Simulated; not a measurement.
# Ho2Cl2O4F4, PBE +U: a self-consistent calculation at fixed positions

Program: an electronic-structure code (development build), plane waves with its own PAW datasets. The cell is a known structure type with other elements put in, at an estimated volume. It was generated, and needn't be a real material.

## Input

Lengths are in Å, energies in eV and positions fractional. Keys for the starting density, mixing and convergence are left out.

```yaml
crystal:
  lattice:
    - [6.453205, 0.0, 0.0]
    - [0.0, 3.685843, 0.0]
    - [-1.815041, 0.0, 6.592618]
  atoms:
    - { symbol: Ho, position: [0.28036, 0.25, 0.10779] }
    - { symbol: Ho, position: [0.71964, 0.75, 0.89221] }
    - { symbol: Cl, position: [0.2279, 0.75, 0.4242] }
    - { symbol: Cl, position: [0.7721, 0.25, 0.5758] }
    - { symbol: O, position: [0.1049, 0.75, 0.9072] }
    - { symbol: O, position: [0.8951, 0.25, 0.0928] }
    - { symbol: F, position: [0.13, 0.75, 0.7655] }
    - { symbol: F, position: [0.87, 0.25, 0.2345] }
    - { symbol: O, position: [0.5411, 0.75, 0.1587] }
    - { symbol: O, position: [0.4589, 0.25, 0.8413] }
    - { symbol: F, position: [0.6459, 0.75, 0.3005] }
    - { symbol: F, position: [0.3541, 0.25, 0.6995] }
kpoints:
  mp_grid: { grid: [3, 5, 3], shift: [0.0, 0.5, 0.5] }
magnetization:
  spin_polarized: false
scf:
  occupations: { method: fermi_dirac }
hamiltonian:
  pseudopotentials: { kind: paw }
  xc: pbe
  hubbard:
    projectors: all-electron-ortho-atomic
    sites: [{ species: Ho, l: f, u_eff: 7.34 }]
basis:
  ecutwfc: 420
```

## Result

- Free energy: -30259.3457 eV per cell, -2521.6121 eV per atom (its zero depends on the PAW datasets)
- Energy extrapolated to zero smearing: -30259.2877 eV per cell
- Valence electrons: 108
- k-points at the start of the run: 15
- Spin: not polarised

Electrons near each atom are the smooth valence density's integral over a sphere (radii in Å: Ho 1.40, Cl 1.28, O 0.95, F 0.96). The spheres may overlap, only waves up to 11 Å⁻¹ are summed, and the values aren't ionic charges.

| Atom | Electrons |
|---|---|
| Ho 1 | 18.86 |
| Ho 2 | 18.86 |
| Cl 3 | 6.25 |
| Cl 4 | 6.25 |
| O 5 | 7.23 |
| O 6 | 7.23 |
| F 7 | 7.90 |
| F 8 | 7.90 |
| O 9 | 7.22 |
| O 10 | 7.22 |
| F 11 | 7.90 |
| F 12 | 7.90 |

Eigenvalues of the Hubbard occupation matrices (for one spin):

- Ho 1 4f: 0.02 0.13 1.00 1.00 1.00 1.00 1.00
- Ho 2 4f: 0.02 0.13 1.00 1.00 1.00 1.00 1.00

Long-wave Fourier components of the smooth valence density, as its integral over the cell times exp(-iG·r), in electrons:

| h k l | d, Å | Re | Im |
|---|---|---|---|
| 0 0 1 | 6.593 | 30.6 | 0.00 |
| 1 0 0 | 6.222 | -6.18 | 0.00 |
| 1 0 -1 | 5.278 | 0.31 | 0.00 |
| 1 0 1 | 4.023 | -2.75 | 0.00 |
| 1 0 -2 | 3.297 | 21.5 | 0.00 |
| 0 0 2 | 3.296 | -8.21 | 0.00 |
| 0 1 1 | 3.217 | -11.8 | 0.00 |
| 0 1 -1 | 3.217 | 11.8 | 0.00 |
| 1 1 0 | 3.171 | -17.2 | 0.00 |
| 1 -1 0 | 3.171 | 17.2 | 0.00 |
| 2 0 -1 | 3.155 | -14.1 | 0.00 |
| 2 0 0 | 3.111 | -26.3 | 0.00 |
| 1 1 -1 | 3.022 | 0.25 | 0.00 |
| 1 -1 -1 | 3.022 | -0.25 | 0.00 |

This state isn't known to be the ground state.
